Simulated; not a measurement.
# Cl6Fe2, PBE: a self-consistent calculation at fixed positions

Program: an electronic-structure code (development build), plane waves with its own PAW datasets. The cell is strained, with displaced atoms. It was generated, and needn't be a real material.

## Input

Lengths are in Å, energies in eV and positions fractional. Keys for the starting density, mixing and convergence are left out.

```yaml
crystal:
  lattice:
    - [6.343365, 0.113506, -0.002578]
    - [-3.073384, 5.200856, -0.099227]
    - [-0.068002, -3.616273, 6.005153]
  atoms:
    - { symbol: Cl, position: [0.056471, 0.475978, 0.220391] }
    - { symbol: Cl, position: [0.703699, 0.787813, 0.216315] }
    - { symbol: Cl, position: [0.411811, 0.158999, 0.252169] }
    - { symbol: Cl, position: [0.943168, 0.487582, 0.765008] }
    - { symbol: Cl, position: [0.278385, 0.207228, 0.767202] }
    - { symbol: Cl, position: [0.53168, 0.847881, 0.778053] }
    - { symbol: Fe, position: [0.33653, 0.672029, 0.991566], spin: 4, spin_axis: [0.44189, -0.45693, 0.77198] }
    - { symbol: Fe, position: [0.685205, 0.33592, 0.985426], spin: 4, spin_axis: [0.45234, 0.46581, -0.76053] }
kpoints:
  mp_grid: { grid: [4, 4, 3], shift: [0.5, 0.5, 0.5] }
magnetization:
  noncollinear: true
  spin_orbit: false
scf:
  occupations: { method: fermi_dirac, width: 0.1338 }
hamiltonian:
  pseudopotentials: { kind: paw }
  xc: pbe
basis:
  ecutwfc: 420
```

## Result

- Free energy: -15443.4532 eV per cell, -1930.4316 eV per atom (its zero depends on the PAW datasets)
- Energy extrapolated to zero smearing: -15443.3643 eV per cell
- Valence electrons: 74
- k-points at the start of the run: 24
- Spin: spinor wavefunctions
- Total spin moment of the cell: about (0.0, 0.0, -0.1) μB

Electrons near each atom are the smooth valence density's integral over a sphere (radii in Å: Cl 1.28, Fe 1.40). The spheres may overlap, only waves up to 11 Å⁻¹ are summed, and the values aren't ionic charges. The spin moments are the program's own, under a smooth weight round each atom that overlaps its neighbours', so an atom can show some of a neighbour's spin and they needn't add up to the total.

| Atom | Electrons | Spin moment (x, y, z), μB |
|---|---|---|
| Cl 1 | 6.16 | 0.00, 0.05, -0.08 |
| Cl 2 | 6.19 | 0.00, 0.00, 0.00 |
| Cl 3 | 6.13 | 0.00, -0.03, 0.05 |
| Cl 4 | 6.20 | 0.00, 0.01, -0.01 |
| Cl 5 | 6.19 | 0.00, -0.02, 0.04 |
| Cl 6 | 6.28 | 0.00, 0.01, -0.01 |
| Fe 7 | 15.32 | -0.05, -1.81, 3.00 |
| Fe 8 | 15.20 | 0.06, 1.83, -3.05 |

Long-wave Fourier components of the smooth valence density, as its integral over the cell times exp(-iG·r), in electrons:

| h k l | d, Å | Re | Im |
|---|---|---|---|
| 0 0 1 | 5.935 | 32.8 | 2.04 |
| 1 0 0 | 5.242 | -14.9 | -1.15 |
| 0 1 -1 | 5.090 | -15.5 | 2.37 |
| 1 -1 0 | 5.090 | -17.7 | 1.65 |
| 1 0 -1 | 4.732 | -14.3 | 2.16 |
| 1 -1 1 | 4.621 | -15.6 | -1.01 |
| 0 1 0 | 4.451 | -14.8 | -1.00 |
| 0 1 -2 | 3.461 | -12.2 | 2.17 |
| 1 0 1 | 3.432 | -9.19 | 0.39 |
| 1 -1 -1 | 3.388 | -12.5 | 4.48 |
| 2 -1 0 | 3.170 | 11.3 | -2.85 |
| 1 1 -1 | 3.114 | 13.5 | -5.19 |
| 1 0 -2 | 3.019 | -9.11 | 5.06 |
| 1 -2 1 | 3.019 | 11.4 | 0.60 |

This state isn't known to be the ground state.
